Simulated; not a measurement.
# S3, r2SCAN: a self-consistent calculation at fixed positions

Program: an electronic-structure code (development build), plane waves with its own PAW datasets. The cell is a known structure type with other elements put in, at an estimated volume. It was generated, and needn't be a real material.

## Input

Lengths are in Å, energies in eV and positions fractional. Keys for the starting density, mixing and convergence are left out.

```yaml
crystal:
  lattice:
    - [4.030963, 0.0, 0.0]
    - [-2.015482, 3.490918, 0.0]
    - [0.0, 0.0, 4.575439]
  atoms:
    - { symbol: S, position: [0.2254, 0.0, 0.33333] }
    - { symbol: S, position: [0.0, 0.2254, 0.66666] }
    - { symbol: S, position: [0.7746, 0.7746, 0.0] }
kpoints:
  mp_grid: { grid: [5, 5, 4], shift: [0.0, 0.0, 0.5] }
magnetization:
  spin_polarized: false
scf:
  occupations: { method: fermi_dirac }
  lower_state_search: "off"
hamiltonian:
  pseudopotentials: { kind: paw }
  xc: r2scan
basis:
  ecutwfc: 500
```

## Result

- Free energy: -2716.9268 eV per cell, -905.6423 eV per atom (its zero depends on the PAW datasets)
- Energy extrapolated to zero smearing: -2716.9268 eV per cell
- Valence electrons: 18
- k-points at the start of the run: 14
- Spin: not polarised

Electrons near each atom are the smooth valence density's integral over a sphere (radii in Å: S 1.32). The spheres may overlap, only waves up to 11 Å⁻¹ are summed, and the values aren't ionic charges.

| Atom | Electrons |
|---|---|
| S 1 | 5.26 |
| S 2 | 5.26 |
| S 3 | 5.26 |

Long-wave Fourier components of the smooth valence density, as its integral over the cell times exp(-iG·r), in electrons:

| h k l | d, Å | Re | Im |
|---|---|---|---|
| 1 0 0 | 3.491 | 4.05 | 0.00 |
| 1 -1 0 | 3.491 | 4.05 | 0.00 |
| 0 1 0 | 3.491 | 4.05 | 0.00 |
| 0 1 1 | 2.775 | 0.89 | 1.54 |
| 0 1 -1 | 2.775 | -2.79 | 4.84 |
| 1 0 1 | 2.775 | -2.79 | 4.84 |
| 1 0 -1 | 2.775 | 0.89 | 1.54 |
| 1 -1 1 | 2.775 | -1.78 | 0.00 |
| 1 -1 -1 | 2.775 | 5.59 | 0.00 |
| 2 -1 0 | 2.015 | -0.58 | 1.16 |
| 1 1 0 | 2.015 | -0.58 | -1.16 |
| 1 -2 0 | 2.015 | -0.58 | -1.16 |
| 0 1 2 | 1.913 | -0.89 | 1.53 |
| 0 1 -2 | 1.913 | 0.39 | 0.68 |

This state isn't known to be the ground state.
